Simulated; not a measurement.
# CHf, r2SCAN: a self-consistent calculation at fixed positions

Program: an electronic-structure code (development build), plane waves with its own PAW datasets. The cell is a known structure type with other elements put in, at an estimated volume, with no exact symmetry. It was generated, and needn't be a real material.

## Input

Lengths are in Å, energies in eV and positions fractional. Keys for the starting density, mixing and convergence are left out.

```yaml
crystal:
  lattice:
    - [0.02373193, 2.47964047, 2.42834636]
    - [2.44806244, 0.02970905, 2.42236823]
    - [2.48313365, 2.50873456, -0.00536216]
  atoms:
    - { symbol: C, position: [0.870803, 0.953031, 0.034039] }
    - { symbol: Hf, position: [0.569968, 0.402859, 0.485213] }
kpoints:
  mp_grid: { grid: [6, 6, 6], shift: [0.5, 0.0, 0.5] }
magnetization:
  spin_polarized: false
scf:
  occupations: { method: cold, width: 0.0441 }
  lower_state_search: "off"
hamiltonian:
  pseudopotentials: { kind: paw }
  xc: r2scan
basis:
  ecutwfc: 500
```

## Result

- Free energy: -15985.9214 eV per cell, -7992.9607 eV per atom (its zero depends on the PAW datasets)
- Energy extrapolated to zero smearing: -15985.9214 eV per cell
- Valence electrons: 30
- k-points at the start of the run: 108
- Spin: not polarised

Electrons near each atom are the smooth valence density's integral over a sphere (radii in Å: C 1.06, Hf 1.40). The spheres may overlap, only waves up to 11 Å⁻¹ are summed, and the values aren't ionic charges.

| Atom | Electrons |
|---|---|
| C 1 | 3.87 |
| Hf 2 | 24.10 |

Long-wave Fourier components of the smooth valence density, as its integral over the cell times exp(-iG·r), in electrons:

| h k l | d, Å | Re | Im |
|---|---|---|---|
| 0 0 1 | 2.859 | -14.4 | -2.07 |
| 1 1 1 | 2.851 | -14.8 | -2.53 |
| 1 0 0 | 2.815 | -13.5 | 8.84 |
| 0 1 0 | 2.806 | -11.4 | -8.85 |
| 1 0 1 | 2.479 | 15.7 | -4.00 |
| 0 1 1 | 2.453 | 13.3 | 9.80 |
| 1 1 0 | 2.428 | 15.3 | 4.19 |
| 1 1 2 | 1.765 | 10.3 | 4.09 |
| 2 1 1 | 1.735 | 9.79 | -1.00 |
| 0 1 -1 | 1.734 | 9.30 | 5.32 |
| 1 0 -1 | 1.730 | 9.02 | -4.43 |
| 1 -1 0 | 1.723 | 5.61 | -8.27 |
| 1 2 1 | 1.722 | 6.61 | 8.28 |
| 1 0 2 | 1.501 | -7.33 | 2.10 |

This state isn't known to be the ground state.
